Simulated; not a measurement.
# La4F4Te4, r2SCAN: a self-consistent calculation at fixed positions

Program: an electronic-structure code (development build), plane waves with its own PAW datasets. The cell is a known structure type with other elements put in, at an estimated volume, with no exact symmetry. It was generated, and needn't be a real material.

## Input

Lengths are in Å, energies in eV and positions fractional. Keys for the starting density, mixing and convergence are left out.

```yaml
crystal:
  lattice:
    - [7.45332463, 0.04780892, -0.04254913]
    - [0.0254568, 3.93394992, 0.04687541]
    - [-0.05592446, 0.11570745, 9.78057293]
  atoms:
    - { symbol: La, position: [0.224055, 0.248712, 0.342228] }
    - { symbol: La, position: [0.274501, 0.758137, 0.848364] }
    - { symbol: La, position: [0.723837, 0.245394, 0.156057] }
    - { symbol: La, position: [0.781806, 0.758668, 0.65247] }
    - { symbol: F, position: [0.088526, 0.242978, 0.037542] }
    - { symbol: F, position: [0.408359, 0.752743, 0.535969] }
    - { symbol: F, position: [0.585789, 0.24778, 0.461064] }
    - { symbol: F, position: [0.910829, 0.750163, 0.965082] }
    - { symbol: Te, position: [0.090538, 0.254917, 0.651612] }
    - { symbol: Te, position: [0.401189, 0.747488, 0.151448] }
    - { symbol: Te, position: [0.598349, 0.235921, 0.854244] }
    - { symbol: Te, position: [0.915458, 0.778883, 0.348119] }
kpoints:
  mp_grid: { grid: [3, 5, 2], shift: [0.0, 0.0, 0.5] }
magnetization:
  spin_polarized: false
scf:
  occupations: { method: fermi_dirac, width: 0.0265 }
  lower_state_search: "off"
hamiltonian:
  pseudopotentials: { kind: paw }
  xc: r2scan
basis:
  ecutwfc: 500
```

## Result

- Free energy: -56293.4062 eV per cell, -4691.1172 eV per atom (its zero depends on the PAW datasets)
- Energy extrapolated to zero smearing: -56293.4062 eV per cell
- Valence electrons: 136
- k-points at the start of the run: 15
- Spin: not polarised

Electrons near each atom are the smooth valence density's integral over a sphere (radii in Å: La 1.40, F 0.96, Te 1.40). The spheres may overlap, only waves up to 11 Å⁻¹ are summed, and the values aren't ionic charges.

| Atom | Electrons |
|---|---|
| La 1 | 8.17 |
| La 2 | 8.14 |
| La 3 | 8.15 |
| La 4 | 8.15 |
| F 5 | 6.65 |
| F 6 | 6.65 |
| F 7 | 6.65 |
| F 8 | 6.65 |
| Te 9 | 14.41 |
| Te 10 | 14.41 |
| Te 11 | 14.37 |
| Te 12 | 14.42 |

Long-wave Fourier components of the smooth valence density, as its integral over the cell times exp(-iG·r), in electrons:

| h k l | d, Å | Re | Im |
|---|---|---|---|
| 0 0 1 | 9.778 | 0.63 | -0.91 |
| 1 0 0 | 7.452 | 1.47 | -0.77 |
| 1 0 -1 | 5.961 | -6.66 | 0.04 |
| 1 0 1 | 5.894 | -8.78 | 0.70 |
| 0 0 2 | 4.889 | -2.78 | 0.26 |
| 1 0 -2 | 4.110 | 7.72 | 1.11 |
| 1 0 2 | 4.066 | -9.97 | -0.11 |
| 0 1 0 | 3.933 | 3.87 | -0.15 |
| 2 0 0 | 3.726 | 8.13 | 0.14 |
| 0 1 1 | 3.679 | 12.3 | -0.96 |
| 0 1 -1 | 3.619 | -13.0 | 0.55 |
| 1 1 0 | 3.497 | 2.20 | 2.16 |
| 2 0 -1 | 3.496 | -22.9 | 0.06 |
| 2 0 1 | 3.469 | 19.5 | -1.03 |

This state isn't known to be the ground state.
